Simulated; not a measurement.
# Si4Ir4Ca3, a composed functional: a self-consistent calculation at fixed positions

Program: an electronic-structure code (development build), plane waves with its own PAW datasets. The cell is strained, with displaced atoms. It was generated, and needn't be a real material.

## Input

Lengths are in Å, energies in eV and positions fractional. Keys for the starting density, mixing and convergence are left out.

```yaml
crystal:
  lattice:
    - [-3.718195, 3.671723, 3.746261]
    - [3.59468, -3.780878, 3.7319]
    - [3.771114, 3.833797, -3.855415]
  atoms:
    - { symbol: Si, position: [0.617953, 0.637289, 0.626945] }
    - { symbol: Si, position: [0.379254, 0.019237, 0.993052] }
    - { symbol: Si, position: [0.980888, 0.998773, 0.372891] }
    - { symbol: Si, position: [0.006213, 0.361646, 0.004995] }
    - { symbol: Ir, position: [0.286943, 0.264249, 0.252233], spin: 1.0 }
    - { symbol: Ir, position: [0.741828, 0.035336, 0.019141], spin: 1.0 }
    - { symbol: Ir, position: [0.99615, 0.979442, 0.692533], spin: 1.0 }
    - { symbol: Ir, position: [0.998112, 0.725049, 0.006484], spin: 1.0 }
    - { symbol: Ca, position: [0.012968, 0.520296, 0.520765] }
    - { symbol: Ca, position: [0.508193, 0.030116, 0.510611] }
    - { symbol: Ca, position: [0.526779, 0.526537, 0.019605] }
kpoints:
  mp_grid: { grid: [4, 4, 4], shift: [0.5, 0.0, 0.0] }
magnetization:
  spin_polarized: true
scf:
  occupations: { method: fermi_dirac }
hamiltonian:
  pseudopotentials: { kind: paw }
  xc:
    exchange: { pbe: { weight: 1.0, kappa: 0.616, mu: 0.1762 } }
    correlation: pbesol
basis:
  ecutwfc: 420
```

## Result

- Free energy: -55461.0789 eV per cell, -5041.9163 eV per atom (its zero depends on the PAW datasets)
- Energy extrapolated to zero smearing: -55461.0086 eV per cell
- Valence electrons: 114
- k-points at the start of the run: 32
- Spin: collinear, with every site's spin moment under 0.01 μB

Electrons near each atom are the smooth valence density's integral over a sphere (radii in Å: Si 1.40, Ir 1.40, Ca 1.40). The spheres may overlap, only waves up to 11 Å⁻¹ are summed, and the values aren't ionic charges.

| Atom | Electrons |
|---|---|
| Si 1 | 3.70 |
| Si 2 | 4.04 |
| Si 3 | 4.01 |
| Si 4 | 3.91 |
| Ir 5 | 16.32 |
| Ir 6 | 16.32 |
| Ir 7 | 16.32 |
| Ir 8 | 16.13 |
| Ca 9 | 8.57 |
| Ca 10 | 8.50 |
| Ca 11 | 8.55 |

Long-wave Fourier components of the smooth valence density, as its integral over the cell times exp(-iG·r), in electrons:

| h k l | d, Å | Re | Im |
|---|---|---|---|
| 0 1 -1 | 5.372 | 16.2 | -1.93 |
| 1 0 -1 | 5.333 | 14.3 | -1.62 |
| 0 0 1 | 5.291 | 16.8 | -2.65 |
| 1 0 0 | 5.220 | 17.9 | 2.20 |
| 1 -1 0 | 5.220 | 16.3 | -4.76 |
| 0 1 0 | 5.160 | 18.2 | -0.89 |
| 1 -1 1 | 3.751 | 5.96 | -1.41 |
| 1 1 -1 | 3.736 | 6.10 | -2.45 |
| 1 -1 -1 | 3.681 | 4.88 | 3.43 |
| 1 1 -2 | 3.117 | -8.48 | 20.0 |
| 0 1 -2 | 3.113 | -6.30 | 21.7 |
| 1 0 -2 | 3.085 | -4.78 | 24.9 |
| 1 -2 1 | 3.049 | -10.9 | 20.5 |
| 2 0 -1 | 3.043 | -13.9 | -18.8 |

This state isn't known to be the ground state.
